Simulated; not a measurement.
# OC2N2H5, r2SCAN: a self-consistent calculation at fixed positions

Program: an electronic-structure code (development build), plane waves with its own PAW datasets. The system is an isolated atom, molecule or cluster in a periodic box.

## Input

Lengths are in Å, energies in eV and positions fractional. Keys for the starting density, mixing and convergence are left out.

```yaml
crystal:
  lattice:
    - [12.480551, 0.0, 0.0]
    - [0.0, 11.205278, 0.0]
    - [0.0, 0.0, 10.598756]
  atoms:
    - { symbol: O, position: [0.347243167, 0.412232511, 0.391511421] }
    - { symbol: C, position: [0.373323831, 0.421297721, 0.526969822] }
    - { symbol: "N", position: [0.46676626, 0.464395094, 0.571996767] }
    - { symbol: "N", position: [0.538131581, 0.49725042, 0.475703797], spin: 1.0 }
    - { symbol: C, position: [0.62571741, 0.567901191, 0.536957257] }
    - { symbol: H, position: [0.409979859, 0.352567476, 0.374560928] }
    - { symbol: H, position: [0.308394105, 0.402686817, 0.600404762] }
    - { symbol: H, position: [0.653338159, 0.516110321, 0.625439072] }
    - { symbol: H, position: [0.691605895, 0.587556135, 0.484866803] }
    - { symbol: H, position: [0.586681969, 0.647432524, 0.578216489] }
kpoints:
  mp_grid: { grid: [1, 1, 1], shift: [0.0, 0.0, 0.0] }
magnetization:
  spin_polarized: true
scf:
  occupations: { method: gaussian, width: 0.0164 }
hamiltonian:
  pseudopotentials: { kind: paw }
  xc: r2scan
basis:
  ecutwfc: 500
```

## Result

- Free energy: -1917.5495 eV per cell, -191.7550 eV per atom (its zero depends on the PAW datasets)
- Energy extrapolated to zero smearing: -1917.5495 eV per cell
- Valence electrons: 29
- k-points at the start of the run: 1
- Spin: collinear
- Total spin moment of the cell: about 1.0 μB

Electrons near each atom are the smooth valence density's integral over a sphere (radii in Å: O 0.95, C 1.06, N 1.02, H 0.66). The spheres may overlap, only waves up to 11 Å⁻¹ are summed, and the values aren't ionic charges. The spin moments are the program's own, from other spheres that don't overlap.

| Atom | Electrons | Spin moment, μB |
|---|---|---|
| O 1 | 5.82 | 0.01 |
| C 2 | 4.53 | 0.10 |
| N 3 | 5.35 | -0.09 |
| N 4 | 5.09 | 0.37 |
| C 5 | 4.65 | -0.01 |
| H 6 | 0.87 | 0.00 |
| H 7 | 0.80 | -0.01 |
| H 8 | 0.80 | 0.02 |
| H 9 | 0.98 | 0.00 |
| H 10 | 0.86 | 0.02 |

Long-wave Fourier components of the smooth valence density, as its integral over the cell times exp(-iG·r), in electrons:

| h k l | d, Å | Re | Im |
|---|---|---|---|
| 1 0 0 | 12.481 | -21.3 | -3.93 |
| 0 1 0 | 11.205 | -25.3 | -4.35 |
| 0 0 1 | 10.599 | -25.0 | 0.07 |
| 1 1 0 | 8.338 | 12.0 | 5.86 |
| 1 -1 0 | 8.338 | 25.5 | 0.16 |
| 1 0 1 | 8.079 | 15.4 | 1.96 |
| 1 0 -1 | 8.079 | 21.6 | 3.35 |
| 0 1 1 | 7.700 | 19.8 | 2.95 |
| 0 1 -1 | 7.700 | 23.9 | 3.60 |
| 1 1 1 | 6.553 | -7.02 | -2.60 |
| 1 1 -1 | 6.553 | -14.4 | -5.79 |
| 1 -1 1 | 6.553 | -20.7 | 0.17 |
| 1 -1 -1 | 6.553 | -23.3 | 0.21 |
| 2 0 0 | 6.240 | 5.37 | 4.01 |

This state isn't known to be the ground state.
